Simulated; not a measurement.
# Ge2O8Cd2Li4, PBE: a self-consistent calculation at fixed positions

Program: an electronic-structure code (development build), plane waves with its own PAW datasets. The cell is strained, with displaced atoms. It was generated, and needn't be a real material.

## Input

Lengths are in Å, energies in eV and positions fractional. Keys for the starting density, mixing and convergence are left out.

```yaml
crystal:
  lattice:
    - [6.567758, 0.071693, 0.130577]
    - [0.05906, 5.730312, 0.007958]
    - [0.100882, 0.007464, 4.977457]
  atoms:
    - { symbol: Ge, position: [0.503591, 0.172452, 0.978346] }
    - { symbol: Ge, position: [0.987091, 0.80089, 0.524895] }
    - { symbol: O, position: [0.507463, 0.192342, 0.396949] }
    - { symbol: O, position: [0.992222, 0.792321, 0.855222] }
    - { symbol: O, position: [0.298932, 0.344241, 0.903891] }
    - { symbol: O, position: [0.217752, 0.652939, 0.369238] }
    - { symbol: O, position: [0.727855, 0.335226, 0.882959] }
    - { symbol: O, position: [0.754447, 0.637928, 0.406995] }
    - { symbol: Cd, position: [0.971575, 0.18622, 0.02235] }
    - { symbol: Cd, position: [0.471654, 0.819422, 0.528524] }
    - { symbol: Li, position: [0.298832, 0.288256, 0.500779] }
    - { symbol: Li, position: [0.256678, 0.642073, 0.027529] }
    - { symbol: Li, position: [0.710761, 0.321483, 0.511396] }
    - { symbol: Li, position: [0.764547, 0.689194, 0.997433] }
    - { symbol: O, position: [0.017444, 0.190884, 0.437024] }
    - { symbol: O, position: [0.465122, 0.850705, 0.932461] }
kpoints:
  mp_grid: { grid: [3, 3, 4], shift: [0.0, 0.0, 0.0] }
magnetization:
  spin_polarized: false
scf:
  occupations: { method: cold, width: 0.0568 }
  lower_state_search: "off"
hamiltonian:
  pseudopotentials: { kind: paw }
  xc: pbe
basis:
  ecutwfc: 420
```

## Result

- Free energy: -30460.7139 eV per cell, -1903.7946 eV per atom (its zero depends on the PAW datasets)
- Energy extrapolated to zero smearing: -30460.7139 eV per cell
- Valence electrons: 128
- k-points at the start of the run: 19
- Spin: not polarised

Electrons near each atom are the smooth valence density's integral over a sphere (radii in Å: Ge 1.40, O 0.95, Cd 1.40, Li 1.40). The spheres may overlap, only waves up to 11 Å⁻¹ are summed, and the values aren't ionic charges.

| Atom | Electrons |
|---|---|
| Ge 1 | 14.22 |
| Ge 2 | 14.13 |
| O 3 | 5.74 |
| O 4 | 5.84 |
| O 5 | 5.77 |
| O 6 | 5.70 |
| O 7 | 5.77 |
| O 8 | 5.64 |
| Cd 9 | 18.96 |
| Cd 10 | 19.00 |
| Li 11 | 4.78 |
| Li 12 | 4.47 |
| Li 13 | 4.61 |
| Li 14 | 3.69 |
| O 15 | 5.53 |
| O 16 | 5.70 |

Long-wave Fourier components of the smooth valence density, as the integral over the cell of the density times exp(-iG·r), in electrons:

| h k l | d, Å | Re | Im |
|---|---|---|---|
| 1 0 0 | 6.563 | -2.44 | 0.28 |
| 0 1 0 | 5.729 | 15.5 | -1.10 |
| 0 0 1 | 4.974 | -0.87 | 4.68 |
| 1 1 0 | 4.362 | 2.15 | -3.99 |
| 1 -1 0 | 4.271 | -7.96 | 2.71 |
| 1 0 1 | 4.043 | 4.48 | -0.62 |
| 1 0 -1 | 3.890 | 6.66 | 6.77 |
| 0 1 1 | 3.760 | -2.72 | -34.1 |
| 0 1 -1 | 3.752 | 5.43 | -39.5 |
| 1 1 1 | 3.327 | 2.05 | 1.57 |
| 2 0 0 | 3.281 | 39.8 | 12.6 |
| 1 -1 1 | 3.280 | 5.50 | 4.13 |
| 1 1 -1 | 3.235 | 7.16 | 3.05 |
| 1 -1 -1 | 3.202 | -4.30 | 4.74 |

This state isn't known to be the ground state.
